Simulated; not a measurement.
# Mn2F4Ag2, PBE with spin-orbit coupling: a self-consistent calculation at fixed positions

Program: an electronic-structure code (development build), plane waves with its own PAW datasets. The cell is a known structure type with other elements put in, at an estimated volume. It was generated, and needn't be a real material.

## Input

Lengths are in Å, energies in eV and positions fractional. Keys for the starting density, mixing and convergence are left out.

```yaml
crystal:
  lattice:
    - [1.59245432, 2.75821105, 0.0]
    - [-1.59245432, 2.75821105, 0.0]
    - [0.0, 0.0, 12.99011022]
  atoms:
    - { symbol: Mn, position: [0.0, 0.0, 0.0], spin: 4.5, spin_axis: [0.0, 0.0, 1.0] }
    - { symbol: Mn, position: [0.0, 0.0, 0.5], spin: 4.5, spin_axis: [0.0, 0.0, 1.0] }
    - { symbol: F, position: [0.3333, 0.3334, 0.0833] }
    - { symbol: F, position: [0.6666, 0.6667, 0.5833] }
    - { symbol: F, position: [0.3333, 0.3334, 0.4167] }
    - { symbol: F, position: [0.6667, 0.6667, 0.9167] }
    - { symbol: Ag, position: [0.3333, 0.3334, 0.25] }
    - { symbol: Ag, position: [0.6666, 0.6667, 0.75] }
kpoints:
  mp_grid: { grid: [6, 6, 2], shift: [0.0, 0.0, 0.5] }
magnetization:
  noncollinear: true
  spin_orbit: true
scf:
  occupations: { method: fermi_dirac }
hamiltonian:
  pseudopotentials: { kind: paw_fr }
  xc: pbe
basis:
  ecutwfc: 420
```

## Result

- Free energy: -26215.5330 eV per cell, -3276.9416 eV per atom (its zero depends on the PAW datasets)
- Energy extrapolated to zero smearing: -26215.4957 eV per cell
- Valence electrons: 96
- k-points at the start of the run: 72
- Spin: spinor wavefunctions
- Total spin moment of the cell: about (0.0, 0.0, 9.7) μB

Electrons near each atom are the smooth valence density's integral over a sphere (radii in Å: Mn 1.40, F 0.96, Ag 1.40). The spheres may overlap, only waves up to 11 Å⁻¹ are summed, and the values aren't ionic charges. The spin moments are the program's own, under a smooth weight round each atom that overlaps its neighbours', so an atom can show some of a neighbour's spin and they needn't add up to the total.

| Atom | Electrons | Spin moment (x, y, z), μB |
|---|---|---|
| Mn 1 | 14.19 | 0.00, 0.00, 4.20 |
| Mn 2 | 14.19 | 0.00, 0.00, 4.20 |
| F 3 | 6.74 | 0.00, 0.00, 0.42 |
| F 4 | 6.74 | 0.00, 0.00, 0.42 |
| F 5 | 6.74 | 0.00, 0.00, 0.42 |
| F 6 | 6.74 | 0.00, 0.00, 0.42 |
| Ag 7 | 18.01 | 0.00, 0.00, -0.01 |
| Ag 8 | 18.01 | 0.00, 0.00, -0.01 |

Long-wave Fourier components of the smooth valence density, as its integral over the cell times exp(-iG·r), in electrons:

| h k l | d, Å | Re | Im |
|---|---|---|---|
| 0 0 2 | 6.495 | 5.71 | 0.00 |
| 0 0 4 | 3.248 | 37.2 | 0.00 |
| 0 1 0 | 2.758 | -2.56 | 0.01 |
| 1 0 0 | 2.758 | -2.55 | -0.01 |
| 1 1 0 | 2.758 | -2.55 | 0.00 |
| 0 1 1 | 2.698 | -29.0 | 0.01 |
| 0 1 -1 | 2.698 | 29.0 | -0.01 |
| 1 0 1 | 2.698 | -29.0 | -0.01 |
| 1 0 -1 | 2.698 | 29.0 | 0.01 |
| 1 1 1 | 2.698 | 29.0 | 0.00 |
| 1 1 -1 | 2.698 | -29.0 | 0.00 |
| 0 1 2 | 2.539 | 24.7 | 0.00 |
| 0 1 -2 | 2.539 | 24.7 | 0.00 |
| 1 0 2 | 2.539 | 24.7 | 0.01 |

This state isn't known to be the ground state.
